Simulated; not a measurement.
# Ni8P4Yb, r2SCAN: a self-consistent calculation at fixed positions

Program: an electronic-structure code (development build), plane waves with its own PAW datasets. The cell is a crystal's, with a point defect. It was generated, and needn't be a real material.

## Input

Lengths are in Å, energies in eV and positions fractional. Keys for the starting density, mixing and convergence are left out.

```yaml
crystal:
  lattice:
    - [7.014763, -0.011005, -0.129671]
    - [-0.011005, 7.042194, 0.00138]
    - [-0.065971, 0.000702, 3.539684]
  atoms:
    - { symbol: Ni, position: [0.371933, 0.082476, 0.972465] }
    - { symbol: Ni, position: [0.447923, 0.853003, 0.525858] }
    - { symbol: Ni, position: [0.641175, 0.902545, 0.989516] }
    - { symbol: Ni, position: [0.59703, 0.164731, 0.514413] }
    - { symbol: Ni, position: [0.81214, 0.42365, 0.498611] }
    - { symbol: Ni, position: [0.927823, 0.647281, 0.975255] }
    - { symbol: Ni, position: [0.149977, 0.575096, 0.524644] }
    - { symbol: Ni, position: [0.094773, 0.376438, 0.006185] }
    - { symbol: P, position: [0.214819, 0.7783, 0.972298] }
    - { symbol: P, position: [0.703365, 0.722402, 0.554984] }
    - { symbol: P, position: [0.801798, 0.239393, 0.098589] }
    - { symbol: P, position: [0.272341, 0.28851, 0.533516] }
    - { symbol: Yb, position: [0.990586, 0.013768, 0.498528] }
kpoints:
  mp_grid: { grid: [3, 3, 5], shift: [0.5, 0.0, 0.5] }
magnetization:
  spin_polarized: false
scf:
  occupations: { method: fermi_dirac }
  lower_state_search: standard
hamiltonian:
  pseudopotentials: { kind: paw }
  xc: r2scan
basis:
  ecutwfc: 500
```

## Result

- Free energy: -63608.8478 eV per cell, -4892.9883 eV per atom (its zero depends on the PAW datasets)
- Energy extrapolated to zero smearing: -63608.6672 eV per cell
- Valence electrons: 188
- k-points at the start of the run: 23
- Spin: not polarised

Electrons near each atom are the smooth valence density's integral over a sphere (radii in Å: Ni 1.38, P 1.39, Yb 1.40). The spheres may overlap, only waves up to 11 Å⁻¹ are summed, and the values aren't ionic charges.

| Atom | Electrons |
|---|---|
| Ni 1 | 18.06 |
| Ni 2 | 18.40 |
| Ni 3 | 18.40 |
| Ni 4 | 18.09 |
| Ni 5 | 18.40 |
| Ni 6 | 18.24 |
| Ni 7 | 18.29 |
| Ni 8 | 18.29 |
| P 9 | 4.96 |
| P 10 | 5.42 |
| P 11 | 5.55 |
| P 12 | 5.00 |
| Yb 13 | 22.28 |

Long-wave Fourier components of the smooth valence density, as its integral over the cell times exp(-iG·r), in electrons:

| h k l | d, Å | Re | Im |
|---|---|---|---|
| 0 1 0 | 7.042 | 16.2 | -0.07 |
| 1 0 0 | 7.011 | 15.6 | 6.16 |
| 1 -1 0 | 4.976 | -45.3 | 3.50 |
| 1 1 0 | 4.961 | -45.1 | 3.34 |
| 0 0 1 | 3.538 | -18.2 | 11.2 |
| 0 2 0 | 3.521 | 23.4 | 0.83 |
| 2 0 0 | 3.506 | 22.3 | -8.34 |
| 1 0 -1 | 3.207 | -1.48 | -4.06 |
| 0 1 1 | 3.162 | -6.36 | 7.23 |
| 0 1 -1 | 3.161 | 3.80 | 3.67 |
| 1 -2 0 | 3.151 | 33.0 | 3.98 |
| 1 2 0 | 3.143 | 11.0 | -12.5 |
| 2 -1 0 | 3.142 | 33.8 | -0.77 |
| 2 1 0 | 3.134 | 20.2 | 14.9 |

This state isn't known to be the ground state.
